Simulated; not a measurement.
# O8Ag6As2, r2SCAN: a self-consistent calculation at fixed positions

Program: an electronic-structure code (development build), plane waves with its own PAW datasets. The cell is a slab in vacuum. It was generated, and needn't be a real material.

## Input

Lengths are in Å, energies in eV and positions fractional. Keys for the starting density, mixing and convergence are left out.

```yaml
crystal:
  lattice:
    - [6.37914, 0.0, 0.0]
    - [0.058172, -6.085722, 0.0]
    - [0.0, 0.0, 18.555465]
  atoms:
    - { symbol: O, position: [0.340529, 0.351392, 0.050342] }
    - { symbol: O, position: [0.102094, 0.833971, 0.315897] }
    - { symbol: O, position: [0.642612, 0.652896, 0.048621] }
    - { symbol: O, position: [0.801459, 0.134122, 0.314266] }
    - { symbol: O, position: [0.622687, 0.342384, 0.150472] }
    - { symbol: O, position: [0.819123, 0.834217, 0.215633] }
    - { symbol: O, position: [0.32416, 0.633989, 0.150281] }
    - { symbol: O, position: [0.113697, 0.137988, 0.215029] }
    - { symbol: Ag, position: [0.213748, 0.485741, 0.267228] }
    - { symbol: Ag, position: [0.984371, 0.746185, 0.100257] }
    - { symbol: Ag, position: [0.707411, 0.485895, 0.267574] }
    - { symbol: Ag, position: [0.991403, 0.245005, 0.101978] }
    - { symbol: Ag, position: [0.499229, 0.992124, 0.013172] }
    - { symbol: Ag, position: [0.47047, 0.992306, 0.18215] }
    - { symbol: As, position: [0.95983, 0.987692, 0.265834] }
    - { symbol: As, position: [0.485789, 0.49594, 0.098446] }
kpoints:
  mp_grid: { grid: [3, 3, 1], shift: [0.0, 0.0, 0.0] }
magnetization:
  spin_polarized: false
scf:
  occupations: { method: fermi_dirac }
  lower_state_search: "off"
hamiltonian:
  pseudopotentials: { kind: paw }
  xc: r2scan
basis:
  ecutwfc: 500
```

## Result

- Free energy: -59887.1385 eV per cell, -3742.9462 eV per atom (its zero depends on the PAW datasets)
- Energy extrapolated to zero smearing: -59887.1073 eV per cell
- Valence electrons: 192
- k-points at the start of the run: 5
- Spin: not polarised

Electrons near each atom are the smooth valence density's integral over a sphere (radii in Å: O 0.95, Ag 1.40, As 1.40). The spheres may overlap, only waves up to 11 Å⁻¹ are summed, and the values aren't ionic charges.

| Atom | Electrons |
|---|---|
| O 1 | 5.90 |
| O 2 | 5.84 |
| O 3 | 5.76 |
| O 4 | 5.81 |
| O 5 | 5.87 |
| O 6 | 5.87 |
| O 7 | 5.82 |
| O 8 | 5.82 |
| Ag 9 | 17.78 |
| Ag 10 | 17.79 |
| Ag 11 | 17.79 |
| Ag 12 | 17.79 |
| Ag 13 | 17.75 |
| Ag 14 | 17.79 |
| As 15 | 18.08 |
| As 16 | 18.05 |

Long-wave Fourier components of the smooth valence density, as the integral over the cell of the density times exp(-iG·r), in electrons:

| h k l | d, Å | Re | Im |
|---|---|---|---|
| 0 0 1 | 18.555 | 79.1 | -137 |
| 0 0 2 | 9.278 | -40.7 | -68.1 |
| 1 0 0 | 6.379 | -0.96 | 3.30 |
| 0 0 3 | 6.185 | -0.14 | 0.87 |
| 0 1 0 | 6.086 | -0.11 | 0.17 |
| 1 0 1 | 6.032 | -16.4 | -14.9 |
| 1 0 -1 | 6.032 | -23.0 | 10.8 |
| 0 1 1 | 5.783 | 2.96 | 6.88 |
| 0 1 -1 | 5.783 | 4.47 | -5.26 |
| 1 0 2 | 5.256 | -28.5 | 6.37 |
| 1 0 -2 | 5.256 | -21.0 | -12.8 |
| 0 1 2 | 5.089 | 6.96 | 6.20 |
| 0 1 -2 | 5.089 | 7.16 | -2.69 |
| 0 0 4 | 4.639 | 17.9 | -39.1 |

This state isn't known to be the ground state.
